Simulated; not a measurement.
# Ba2Sb6Pt2, PBE: a self-consistent calculation at fixed positions

Program: an electronic-structure code (development build), plane waves with its own PAW datasets. The cell is a known structure type with other elements put in, at an estimated volume. It was generated, and needn't be a real material.

## Input

Lengths are in Å, energies in eV and positions fractional. Keys for the starting density, mixing and convergence are left out.

```yaml
crystal:
  lattice:
    - [7.110353, 0.0, 0.0]
    - [-3.555176, 6.157747, 0.0]
    - [0.0, 0.0, 6.071138]
  atoms:
    - { symbol: Ba, position: [0.3333, 0.6667, 0.25] }
    - { symbol: Ba, position: [0.6666, 0.3333, 0.75] }
    - { symbol: Sb, position: [0.15, 0.85, 0.725] }
    - { symbol: Sb, position: [0.3, 0.15, 0.225] }
    - { symbol: Sb, position: [0.15, 0.3, 0.725] }
    - { symbol: Sb, position: [0.85, 0.15, 0.225] }
    - { symbol: Sb, position: [0.7, 0.85, 0.725] }
    - { symbol: Sb, position: [0.85, 0.7, 0.225] }
    - { symbol: Pt, position: [0.0, 0.0, 0.0275] }
    - { symbol: Pt, position: [0.0, 0.0, 0.5275] }
kpoints:
  mp_grid: { grid: [3, 3, 3], shift: [0.0, 0.0, 0.5] }
magnetization:
  spin_polarized: false
scf:
  occupations: { method: fermi_dirac, width: 0.0837 }
  lower_state_search: "off"
hamiltonian:
  pseudopotentials: { kind: paw }
  xc: pbe
basis:
  ecutwfc: 420
```

## Result

- Free energy: -75844.2316 eV per cell, -7584.4232 eV per atom (its zero depends on the PAW datasets)
- Energy extrapolated to zero smearing: -75844.1773 eV per cell
- Valence electrons: 146
- k-points at the start of the run: 10
- Spin: not polarised

Electrons near each atom are the smooth valence density's integral over a sphere (radii in Å: Ba 1.40, Sb 1.40, Pt 1.40). The spheres may overlap, only waves up to 11 Å⁻¹ are summed, and the values aren't ionic charges.

| Atom | Electrons |
|---|---|
| Ba 1 | 7.38 |
| Ba 2 | 7.38 |
| Sb 3 | 13.61 |
| Sb 4 | 13.61 |
| Sb 5 | 13.61 |
| Sb 6 | 13.61 |
| Sb 7 | 13.61 |
| Sb 8 | 13.61 |
| Pt 9 | 18.34 |
| Pt 10 | 18.34 |

Long-wave Fourier components of the smooth valence density, as its integral over the cell times exp(-iG·r), in electrons:

| h k l | d, Å | Re | Im |
|---|---|---|---|
| 0 1 0 | 6.158 | 46.6 | 0.00 |
| 1 0 0 | 6.158 | 46.6 | 0.00 |
| 1 -1 0 | 6.158 | 46.6 | 0.00 |
| 0 1 1 | 4.323 | -5.21 | -2.40 |
| 0 1 -1 | 4.323 | 5.21 | -2.40 |
| 1 0 1 | 4.323 | 5.22 | 2.39 |
| 1 0 -1 | 4.323 | -5.22 | 2.40 |
| 1 -1 1 | 4.323 | -5.22 | -2.39 |
| 1 -1 -1 | 4.323 | 5.22 | -2.40 |
| 1 1 0 | 3.555 | 15.4 | 0.00 |
| 1 -2 0 | 3.555 | 15.4 | 0.00 |
| 2 -1 0 | 3.555 | 15.4 | 0.01 |
| 0 2 0 | 3.079 | -6.95 | 0.00 |
| 2 0 0 | 3.079 | -6.95 | 0.00 |

This state isn't known to be the ground state.
